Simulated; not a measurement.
# Si6N8Ru, a composed functional: a self-consistent calculation at fixed positions

Program: an electronic-structure code (development build), plane waves with its own PAW datasets. The cell is a crystal's, with a point defect. It was generated, and needn't be a real material.

## Input

Lengths are in Å, energies in eV and positions fractional. Keys for the starting density, mixing and convergence are left out.

```yaml
crystal:
  lattice:
    - [7.707185, 0.014443, 0.003833]
    - [-3.841084, 6.669705, -0.002841]
    - [0.001465, -0.000408, 2.949157]
  atoms:
    - { symbol: Si, position: [0.792364, 0.195433, 0.23688] }
    - { symbol: Si, position: [0.587445, 0.7866, 0.768106] }
    - { symbol: Si, position: [0.849499, 0.607843, 0.274077] }
    - { symbol: Si, position: [0.204015, 0.798124, 0.72252] }
    - { symbol: Si, position: [0.41912, 0.262008, 0.268987] }
    - { symbol: Si, position: [0.171107, 0.379122, 0.745385] }
    - { symbol: "N", position: [0.019171, 0.353215, 0.287887] }
    - { symbol: "N", position: [0.685736, 0.030078, 0.706489] }
    - { symbol: "N", position: [0.670464, 0.705018, 0.205748] }
    - { symbol: "N", position: [0.951851, 0.654491, 0.750984] }
    - { symbol: "N", position: [0.310644, 0.951947, 0.174137] }
    - { symbol: "N", position: [0.330187, 0.290307, 0.783724] }
    - { symbol: "N", position: [0.639635, 0.33027, 0.222322] }
    - { symbol: "N", position: [0.345234, 0.66364, 0.72141] }
    - { symbol: Ru, position: [0.058211, 0.046443, 0.882417] }
kpoints:
  mp_grid: { grid: [3, 3, 6], shift: [0.5, 0.5, 0.5] }
magnetization:
  spin_polarized: false
scf:
  occupations: { method: fermi_dirac, width: 0.0923 }
  lower_state_search: "off"
hamiltonian:
  pseudopotentials: { kind: paw }
  xc: { exchange: { b88: 0.52, slater: 0.48 }, correlation: pbe }
basis:
  ecutwfc: 420
```

## Result

- Free energy: -12527.8390 eV per cell, -835.1893 eV per atom (its zero depends on the PAW datasets)
- Energy extrapolated to zero smearing: -12527.7969 eV per cell
- Valence electrons: 80
- k-points at the start of the run: 27
- Spin: not polarised

Electrons near each atom are the smooth valence density's integral over a sphere (radii in Å: Si 1.40, N 1.02, Ru 1.40). The spheres may overlap, only waves up to 11 Å⁻¹ are summed, and the values aren't ionic charges.

| Atom | Electrons |
|---|---|
| Si 1 | 5.36 |
| Si 2 | 5.92 |
| Si 3 | 5.60 |
| Si 4 | 5.38 |
| Si 5 | 6.15 |
| Si 6 | 5.40 |
| N 7 | 5.33 |
| N 8 | 5.20 |
| N 9 | 5.09 |
| N 10 | 5.51 |
| N 11 | 4.98 |
| N 12 | 5.51 |
| N 13 | 5.28 |
| N 14 | 5.21 |
| Ru 15 | 15.35 |

Long-wave Fourier components of the smooth valence density, as its integral over the cell times exp(-iG·r), in electrons:

| h k l | d, Å | Re | Im |
|---|---|---|---|
| 1 0 0 | 6.686 | 8.35 | -4.66 |
| 0 1 0 | 6.677 | 8.10 | -3.81 |
| 1 -1 0 | 6.664 | 9.04 | -1.16 |
| 1 1 0 | 3.861 | 2.79 | -6.87 |
| 2 -1 0 | 3.854 | 5.21 | -5.17 |
| 1 -2 0 | 3.848 | 6.80 | 3.99 |
| 2 0 0 | 3.343 | 1.40 | -6.38 |
| 0 2 0 | 3.338 | -1.31 | -4.71 |
| 2 -2 0 | 3.332 | 1.78 | -2.88 |
| 0 0 1 | 2.949 | 8.23 | 6.94 |
| 1 0 1 | 2.699 | 11.7 | 2.29 |
| 0 1 -1 | 2.698 | 10.0 | -7.69 |
| 1 -1 1 | 2.698 | 3.36 | 2.70 |
| 1 0 -1 | 2.698 | -3.53 | -8.61 |

This state isn't known to be the ground state.
